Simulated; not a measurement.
# Cr2B2, PBE: a self-consistent calculation at fixed positions

Program: an electronic-structure code (development build), plane waves with its own PAW datasets. The cell is strained, with displaced atoms. It was generated, and needn't be a real material.

## Input

Lengths are in Å, energies in eV and positions fractional. Keys for the starting density, mixing and convergence are left out.

```yaml
crystal:
  lattice:
    - [2.877286, 0.003659, -0.025764]
    - [1.433801, -3.843512, -0.005662]
    - [0.025443, 0.005388, -2.866048]
  atoms:
    - { symbol: Cr, position: [0.145538, 0.690606, 0.76539] }
    - { symbol: Cr, position: [0.843608, 0.280662, 0.253412] }
    - { symbol: B, position: [0.42995, 0.117347, 0.762561] }
    - { symbol: B, position: [0.558866, 0.870726, 0.250166] }
kpoints:
  mp_grid: { grid: [7, 5, 6], shift: [0.5, 0.5, 0.0] }
magnetization:
  spin_polarized: false
scf:
  occupations: { method: fermi_dirac }
  lower_state_search: "off"
hamiltonian:
  pseudopotentials: { kind: paw }
  xc: pbe
basis:
  ecutwfc: 420
```

## Result

- Free energy: -7069.3245 eV per cell, -1767.3311 eV per atom (its zero depends on the PAW datasets)
- Energy extrapolated to zero smearing: -7069.2832 eV per cell
- Valence electrons: 34
- k-points at the start of the run: 106
- Spin: not polarised

Electrons near each atom are the smooth valence density's integral over a sphere (radii in Å: Cr 1.40, B 1.15). The spheres may overlap, only waves up to 11 Å⁻¹ are summed, and the values aren't ionic charges.

| Atom | Electrons |
|---|---|
| Cr 1 | 14.44 |
| Cr 2 | 14.51 |
| B 3 | 3.70 |
| B 4 | 3.69 |

Long-wave Fourier components of the smooth valence density, as its integral over the cell times exp(-iG·r), in electrons:

| h k l | d, Å | Re | Im |
|---|---|---|---|
| 0 1 0 | 3.845 | -3.31 | -0.45 |
| 0 0 1 | 2.866 | 0.81 | -0.05 |
| 1 0 0 | 2.697 | 7.95 | 0.27 |
| 1 1 0 | 2.692 | 8.45 | 1.18 |
| 0 1 -1 | 2.302 | 13.1 | 2.06 |
| 0 1 1 | 2.294 | -13.4 | -0.47 |
| 1 0 1 | 1.982 | 11.2 | -0.27 |
| 1 1 1 | 1.977 | -10.3 | -0.66 |
| 1 1 -1 | 1.947 | 10.4 | 1.91 |
| 1 0 -1 | 1.946 | -10.4 | -0.96 |
| 0 2 0 | 1.923 | -10.3 | -1.90 |
| 1 -1 0 | 1.916 | -12.1 | 0.66 |
| 1 2 0 | 1.912 | -11.6 | -2.49 |
| 1 -1 1 | 1.604 | 3.20 | -0.34 |

This state isn't known to be the ground state.
